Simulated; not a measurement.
# YbS, revPBE: a self-consistent calculation at fixed positions

Program: an electronic-structure code (development build), plane waves with its own PAW datasets. The cell is a known structure type with other elements put in, at an estimated volume. It was generated, and needn't be a real material.

## Input

Lengths are in Å, energies in eV and positions fractional. Keys for the starting density, mixing and convergence are left out.

```yaml
crystal:
  lattice:
    - [0.0, 2.717667, 2.717667]
    - [2.717667, 0.0, 2.717667]
    - [2.717667, 2.717667, 0.0]
  atoms:
    - { symbol: Yb, position: [0.0, 0.0, 0.0] }
    - { symbol: S, position: [0.5, 0.5, 0.5] }
kpoints:
  mp_grid: { grid: [6, 6, 6], shift: [0.0, 0.0, 0.0] }
magnetization:
  spin_polarized: false
scf:
  occupations: { method: cold, width: 0.026 }
  lower_state_search: "off"
hamiltonian:
  pseudopotentials: { kind: paw }
  xc: revpbe
basis:
  ecutwfc: 420
```

## Result

- Free energy: -14712.2610 eV per cell, -7356.1305 eV per atom (its zero depends on the PAW datasets)
- Energy extrapolated to zero smearing: -14712.2612 eV per cell
- Valence electrons: 30
- k-points at the start of the run: 16
- Spin: not polarised

Electrons near each atom are the smooth valence density's integral over a sphere (radii in Å: Yb 1.40, S 1.32). The spheres may overlap, only waves up to 11 Å⁻¹ are summed, and the values aren't ionic charges.

| Atom | Electrons |
|---|---|
| Yb 1 | 22.19 |
| S 2 | 5.56 |

Long-wave Fourier components of the smooth valence density, as its integral over the cell times exp(-iG·r), in electrons:

| h k l | d, Å | Re | Im |
|---|---|---|---|
| 0 0 1 | 3.138 | 14.0 | 0.00 |
| 0 1 0 | 3.138 | 14.0 | 0.00 |
| 1 0 0 | 3.138 | 14.0 | 0.00 |
| 1 1 1 | 3.138 | 14.0 | 0.00 |
| 0 1 1 | 2.718 | 17.7 | 0.00 |
| 1 0 1 | 2.718 | 17.7 | 0.00 |
| 1 1 0 | 2.718 | 17.7 | 0.00 |
| 0 1 -1 | 1.922 | 12.0 | 0.00 |
| 1 0 -1 | 1.922 | 12.0 | 0.00 |
| 1 1 2 | 1.922 | 12.0 | 0.00 |
| 1 2 1 | 1.922 | 12.0 | 0.00 |
| 1 -1 0 | 1.922 | 12.0 | 0.00 |
| 2 1 1 | 1.922 | 12.0 | 0.00 |
| 0 1 2 | 1.639 | 9.13 | 0.00 |

This state isn't known to be the ground state.
